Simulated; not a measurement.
# CuGa15N16, r2SCAN: a self-consistent calculation at fixed positions

Program: an electronic-structure code (development build), plane waves with its own PAW datasets. The cell is a crystal's, with a point defect. It was generated, and needn't be a real material.

## Input

Lengths are in Å, energies in eV and positions fractional. Keys for the starting density, mixing and convergence are left out.

```yaml
crystal:
  lattice:
    - [6.41612426, 0.0, 0.0]
    - [-3.20806213, 5.5565266, 0.0]
    - [0.0, 0.0, 10.36204068]
  atoms:
    - { symbol: Cu, position: [0.166666667, 0.833333333, 0.0], spin: 2.0 }
    - { symbol: Ga, position: [0.166666667, 0.833333333, 0.5] }
    - { symbol: Ga, position: [0.166666667, 0.333333333, 0.0] }
    - { symbol: Ga, position: [0.166666667, 0.333333333, 0.5] }
    - { symbol: Ga, position: [0.666666667, 0.833333333, 0.0] }
    - { symbol: Ga, position: [0.666666667, 0.833333333, 0.5] }
    - { symbol: Ga, position: [0.666666667, 0.333333333, 0.0] }
    - { symbol: Ga, position: [0.666666667, 0.333333333, 0.5] }
    - { symbol: Ga, position: [0.333333333, 0.666666667, 0.25] }
    - { symbol: Ga, position: [0.333333333, 0.666666667, 0.75] }
    - { symbol: Ga, position: [0.333333333, 0.166666667, 0.25] }
    - { symbol: Ga, position: [0.333333333, 0.166666667, 0.75] }
    - { symbol: Ga, position: [0.833333333, 0.666666667, 0.25] }
    - { symbol: Ga, position: [0.833333333, 0.666666667, 0.75] }
    - { symbol: Ga, position: [0.833333333, 0.166666667, 0.25] }
    - { symbol: Ga, position: [0.833333333, 0.166666667, 0.75] }
    - { symbol: "N", position: [0.166666667, 0.833333333, 0.1895] }
    - { symbol: "N", position: [0.166666667, 0.833333333, 0.6895] }
    - { symbol: "N", position: [0.166666667, 0.333333333, 0.1895] }
    - { symbol: "N", position: [0.166666667, 0.333333333, 0.6895] }
    - { symbol: "N", position: [0.666666667, 0.833333333, 0.1895] }
    - { symbol: "N", position: [0.666666667, 0.833333333, 0.6895] }
    - { symbol: "N", position: [0.666666667, 0.333333333, 0.1895] }
    - { symbol: "N", position: [0.666666667, 0.333333333, 0.6895] }
    - { symbol: "N", position: [0.333333333, 0.666666667, 0.4395] }
    - { symbol: "N", position: [0.333333333, 0.666666667, 0.9395] }
    - { symbol: "N", position: [0.333333333, 0.166666667, 0.4395] }
    - { symbol: "N", position: [0.333333333, 0.166666667, 0.9395] }
    - { symbol: "N", position: [0.833333333, 0.666666667, 0.4395] }
    - { symbol: "N", position: [0.833333333, 0.666666667, 0.9395] }
    - { symbol: "N", position: [0.833333333, 0.166666667, 0.4395] }
    - { symbol: "N", position: [0.833333333, 0.166666667, 0.9395] }
kpoints:
  mp_grid: { grid: [3, 3, 2], shift: [0.0, 0.0, 0.5] }
magnetization:
  spin_polarized: true
scf:
  occupations: { method: fermi_dirac }
hamiltonian:
  pseudopotentials: { kind: paw }
  xc: r2scan
basis:
  ecutwfc: 500
```

## Result

- Free energy: -69658.9356 eV per cell, -2176.8417 eV per atom (its zero depends on the PAW datasets)
- Energy extrapolated to zero smearing: -69658.8934 eV per cell
- Valence electrons: 294
- k-points at the start of the run: 4
- Spin: collinear

Electrons near each atom are the smooth valence density's integral over a sphere (radii in Å: Cu 1.40, Ga 1.40, N 1.02). The spheres may overlap, only waves up to 11 Å⁻¹ are summed, and the values aren't ionic charges. The spin moments are the program's own, from other spheres that don't overlap.

| Atom | Electrons | Spin moment, μB |
|---|---|---|
| Cu 1 | 19.23 | 0.68 |
| Ga 2 | 12.92 | 0.00 |
| Ga 3 | 12.91 | 0.00 |
| Ga 4 | 12.92 | 0.00 |
| Ga 5 | 12.91 | 0.00 |
| Ga 6 | 12.92 | 0.00 |
| Ga 7 | 12.91 | 0.00 |
| Ga 8 | 12.92 | 0.00 |
| Ga 9 | 12.91 | 0.00 |
| Ga 10 | 12.91 | 0.00 |
| Ga 11 | 12.91 | 0.00 |
| Ga 12 | 12.91 | 0.00 |
| Ga 13 | 12.91 | 0.00 |
| Ga 14 | 12.91 | 0.00 |
| Ga 15 | 12.92 | 0.00 |
| Ga 16 | 12.91 | 0.00 |
| N 17 | 4.96 | 0.23 |
| N 18 | 5.02 | 0.00 |
| N 19 | 5.02 | 0.00 |
| N 20 | 5.02 | 0.01 |
| N 21 | 5.02 | 0.00 |
| N 22 | 5.02 | 0.01 |
| N 23 | 5.02 | 0.00 |
| N 24 | 5.02 | 0.01 |
| N 25 | 5.02 | 0.02 |
| N 26 | 4.96 | 0.19 |
| N 27 | 5.02 | 0.02 |
| N 28 | 4.96 | 0.19 |
| N 29 | 5.02 | 0.02 |
| N 30 | 4.96 | 0.19 |
| N 31 | 5.03 | 0.00 |
| N 32 | 5.02 | 0.00 |

Long-wave Fourier components of the smooth valence density, as its integral over the cell times exp(-iG·r), in electrons:

| h k l | d, Å | Re | Im |
|---|---|---|---|
| 0 0 1 | 10.362 | 6.02 | 0.00 |
| 0 1 0 | 5.556 | 2.96 | 5.12 |
| 1 0 0 | 5.556 | 2.96 | -5.12 |
| 1 -1 0 | 5.556 | -2.96 | -5.12 |
| 0 0 2 | 5.181 | 5.93 | -0.02 |
| 0 1 1 | 4.897 | 2.93 | 5.10 |
| 0 1 -1 | 4.897 | 2.96 | 5.09 |
| 1 0 1 | 4.897 | 2.96 | -5.09 |
| 1 0 -1 | 4.897 | 2.93 | -5.10 |
| 1 -1 1 | 4.897 | -2.93 | -5.10 |
| 1 -1 -1 | 4.897 | -2.96 | -5.09 |
| 0 1 2 | 3.789 | 2.89 | 4.96 |
| 0 1 -2 | 3.789 | 2.87 | 4.96 |
| 1 0 2 | 3.789 | 2.87 | -4.96 |

This state isn't known to be the ground state.
